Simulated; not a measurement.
# CeSi2Cr2C, a composed functional: a self-consistent calculation at fixed positions

Program: an electronic-structure code (development build), plane waves with its own PAW datasets. The cell matches entry 1522008 of the Crystallography Open Database, at 1.002 times its volume per atom.

## Input

Lengths are in Å, energies in eV and positions fractional. Keys for the starting density, mixing and convergence are left out.

```yaml
crystal:
  lattice:
    - [4.016124, 0.0, 0.0]
    - [0.0, 4.016124, 0.0]
    - [0.0, 0.0, 5.289798]
  atoms:
    - { symbol: Ce, position: [0.0, 0.0, 0.0] }
    - { symbol: Si, position: [0.5, 0.5, 0.224] }
    - { symbol: Si, position: [0.5, 0.5, 0.776] }
    - { symbol: Cr, position: [0.0, 0.5, 0.5] }
    - { symbol: Cr, position: [0.5, 0.0, 0.5] }
    - { symbol: C, position: [0.0, 0.0, 0.5] }
kpoints:
  mp_grid: { grid: [3, 3, 2], shift: [0, 0, 0] }
magnetization:
  spin_polarized: false
scf:
  occupations: { method: cold, width: 0.082 }
hamiltonian:
  pseudopotentials: { kind: paw }
  xc: { exchange: pbe, correlation: pbe, exx: { coeff: 0.196 } }
basis:
  ecutwfc: 420
```

## Result

The hybrid ran on the mesh above. Its free energy and density were then corrected to a 5×5×4 mesh, by adding the change that a PBE run showed between the two meshes.

- Free energy: -14855.8938 eV per cell, -2475.9823 eV per atom (its zero depends on the PAW datasets)
- Valence electrons: 52
- k-points at the start of the run: 6
- Spin: not polarised

Electrons near each atom are the smooth valence density's integral over a sphere (radii in Å: Ce 1.40, Si 1.40, Cr 1.40, C 1.06). The spheres may overlap, only waves up to 11 Å⁻¹ are summed, and the values aren't ionic charges.

| Atom | Electrons |
|---|---|
| Ce 1 | 9.32 |
| Si 2 | 3.70 |
| Si 3 | 3.70 |
| Cr 4 | 14.01 |
| Cr 5 | 14.01 |
| C 6 | 3.90 |

Long-wave Fourier components of the smooth valence density, as its integral over the cell times exp(-iG·r), in electrons:

| h k l | d, Å | Re | Im |
|---|---|---|---|
| 0 0 1 | 5.290 | -18.3 | 0.00 |
| 0 1 0 | 4.016 | 5.73 | 0.00 |
| 1 0 0 | 4.016 | 5.73 | 0.00 |
| 0 1 1 | 3.199 | 2.06 | 0.00 |
| 0 1 -1 | 3.199 | 2.06 | 0.00 |
| 1 0 1 | 3.199 | 2.06 | 0.00 |
| 1 0 -1 | 3.199 | 2.06 | 0.00 |
| 1 1 0 | 2.840 | -10.1 | 0.00 |
| 1 -1 0 | 2.840 | -10.1 | 0.00 |
| 0 0 2 | 2.645 | 21.1 | 0.00 |
| 1 1 1 | 2.502 | 17.6 | 0.00 |
| 1 1 -1 | 2.502 | 17.6 | 0.00 |
| 1 -1 1 | 2.502 | 17.6 | 0.00 |
| 1 -1 -1 | 2.502 | 17.6 | 0.00 |

This state isn't known to be the ground state.
